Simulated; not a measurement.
# Mg2Cu4O6, a composed functional: a self-consistent calculation at fixed positions

Program: an electronic-structure code (development build), plane waves with its own PAW datasets. The cell matches entry 2002199 of the Crystallography Open Database, at 0.982 times its volume per atom.

## Input

Lengths are in Å, energies in eV and positions fractional. Keys for the starting density, mixing and convergence are left out.

```yaml
crystal:
  lattice:
    - [3.97619134, 0.0, 0.0]
    - [0.0, 9.29434725, 0.0]
    - [0.0, 0.0, 3.17101259]
  atoms:
    - { symbol: Mg, position: [0.25, 0.25, 0.369] }
    - { symbol: Mg, position: [0.75, 0.75, 0.631] }
    - { symbol: Cu, position: [0.75, 0.086, 0.82] }
    - { symbol: Cu, position: [0.75, 0.414, 0.82] }
    - { symbol: Cu, position: [0.25, 0.914, 0.18] }
    - { symbol: Cu, position: [0.25, 0.586, 0.18] }
    - { symbol: O, position: [0.75, 0.25, 0.453] }
    - { symbol: O, position: [0.25, 0.75, 0.547] }
    - { symbol: O, position: [0.25, 0.094, 0.869] }
    - { symbol: O, position: [0.25, 0.406, 0.869] }
    - { symbol: O, position: [0.75, 0.906, 0.131] }
    - { symbol: O, position: [0.75, 0.594, 0.131] }
kpoints:
  mp_grid: { grid: [5, 2, 6], shift: [0.5, 0.0, 0.0] }
magnetization:
  spin_polarized: false
scf:
  occupations: { method: fermi_dirac }
  lower_state_search: "off"
hamiltonian:
  pseudopotentials: { kind: paw }
  xc: { exchange: { pbe: 0.1, slater: 0.9 }, correlation: lyp }
basis:
  ecutwfc: 420
```

## Result

- Free energy: -33226.4062 eV per cell, -2768.8672 eV per atom (its zero depends on the PAW datasets)
- Energy extrapolated to zero smearing: -33226.3192 eV per cell
- Valence electrons: 132
- k-points at the start of the run: 24
- Spin: not polarised

Electrons near each atom are the smooth valence density's integral over a sphere (radii in Å: Mg 1.40, Cu 1.40, O 0.95). The spheres may overlap, only waves up to 11 Å⁻¹ are summed, and the values aren't ionic charges.

| Atom | Electrons |
|---|---|
| Mg 1 | 9.76 |
| Mg 2 | 9.76 |
| Cu 3 | 19.10 |
| Cu 4 | 19.10 |
| Cu 5 | 19.10 |
| Cu 6 | 19.10 |
| O 7 | 5.69 |
| O 8 | 5.69 |
| O 9 | 5.66 |
| O 10 | 5.66 |
| O 11 | 5.66 |
| O 12 | 5.66 |

Long-wave Fourier components of the smooth valence density, as its integral over the cell times exp(-iG·r), in electrons:

| h k l | d, Å | Re | Im |
|---|---|---|---|
| 0 2 0 | 4.647 | 12.1 | 0.00 |
| 1 1 0 | 3.656 | 15.6 | 0.00 |
| 1 -1 0 | 3.656 | -15.6 | 0.00 |
| 0 0 1 | 3.171 | 18.9 | 0.00 |
| 0 1 1 | 3.001 | 21.1 | 0.00 |
| 0 1 -1 | 3.001 | -21.1 | 0.00 |
| 0 2 1 | 2.619 | 31.6 | 0.00 |
| 0 2 -1 | 2.619 | 31.6 | 0.00 |
| 1 0 1 | 2.479 | -43.6 | 0.00 |
| 1 0 -1 | 2.479 | 43.6 | 0.00 |
| 1 3 0 | 2.444 | 42.6 | 0.00 |
| 1 -3 0 | 2.444 | -42.6 | 0.00 |
| 1 1 1 | 2.395 | 7.31 | 0.00 |
| 1 1 -1 | 2.395 | 7.31 | 0.00 |

This state isn't known to be the ground state.
